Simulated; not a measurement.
# Tl4I3Be, PBE: a self-consistent calculation at fixed positions

Program: an electronic-structure code (development build), plane waves with its own PAW datasets. The cell is a crystal's, with a point defect. It was generated, and needn't be a real material.

## Input

Lengths are in Å, energies in eV and positions fractional. Keys for the starting density, mixing and convergence are left out.

```yaml
crystal:
  lattice:
    - [4.279464, -0.023354, 4.961348]
    - [2.210758, -6.027975, -0.033246]
    - [4.376346, -0.043043, -5.045886]
  atoms:
    - { symbol: Tl, position: [0.302505, 0.216542, 0.096471] }
    - { symbol: Tl, position: [0.823992, 0.242761, 0.552708] }
    - { symbol: Tl, position: [0.172468, 0.769633, 0.41039] }
    - { symbol: Tl, position: [0.64092, 0.824037, 0.927084] }
    - { symbol: I, position: [0.167585, 0.776352, 0.913403] }
    - { symbol: Be, position: [0.746881, 0.740158, 0.502684] }
    - { symbol: I, position: [0.327961, 0.262501, 0.595153] }
    - { symbol: I, position: [0.870801, 0.271717, 0.077084] }
kpoints:
  mp_grid: { grid: [3, 3, 3], shift: [0.5, 0.0, 0.0] }
magnetization:
  spin_polarized: false
scf:
  occupations: { method: fermi_dirac }
  lower_state_search: "off"
hamiltonian:
  pseudopotentials: { kind: paw }
  xc: pbe
basis:
  ecutwfc: 420
```

## Result

- Free energy: -68407.5778 eV per cell, -8550.9472 eV per atom (its zero depends on the PAW datasets)
- Energy extrapolated to zero smearing: -68407.5340 eV per cell
- Valence electrons: 105
- k-points at the start of the run: 14
- Spin: not polarised

Electrons near each atom are the smooth valence density's integral over a sphere (radii in Å: Tl 1.40, I 1.40, Be 1.31). The spheres may overlap, only waves up to 11 Å⁻¹ are summed, and the values aren't ionic charges.

| Atom | Electrons |
|---|---|
| Tl 1 | 11.27 |
| Tl 2 | 11.20 |
| Tl 3 | 11.21 |
| Tl 4 | 11.20 |
| I 5 | 15.11 |
| Be 6 | 1.15 |
| I 7 | 15.13 |
| I 8 | 15.15 |

Long-wave Fourier components of the smooth valence density, as its integral over the cell times exp(-iG·r), in electrons:

| h k l | d, Å | Re | Im |
|---|---|---|---|
| 0 0 1 | 6.350 | 11.4 | 5.49 |
| 1 0 0 | 6.246 | 10.1 | -15.5 |
| 0 1 0 | 6.011 | 8.13 | -14.2 |
| 0 1 1 | 5.135 | -1.14 | 12.6 |
| 1 1 0 | 5.063 | 7.58 | -0.17 |
| 1 0 -1 | 5.003 | 1.81 | 12.2 |
| 1 1 1 | 4.091 | -9.56 | -14.7 |
| 1 0 1 | 4.051 | 4.45 | -0.55 |
| 0 1 -1 | 3.862 | 10.6 | 8.25 |
| 1 -1 -1 | 3.852 | -4.57 | 2.66 |
| 1 -1 0 | 3.846 | -11.0 | -2.82 |
| 1 1 -1 | 3.838 | 3.05 | -6.25 |
| 0 1 2 | 3.198 | -48.2 | -0.38 |
| 0 0 2 | 3.175 | 31.3 | -8.27 |

This state isn't known to be the ground state.
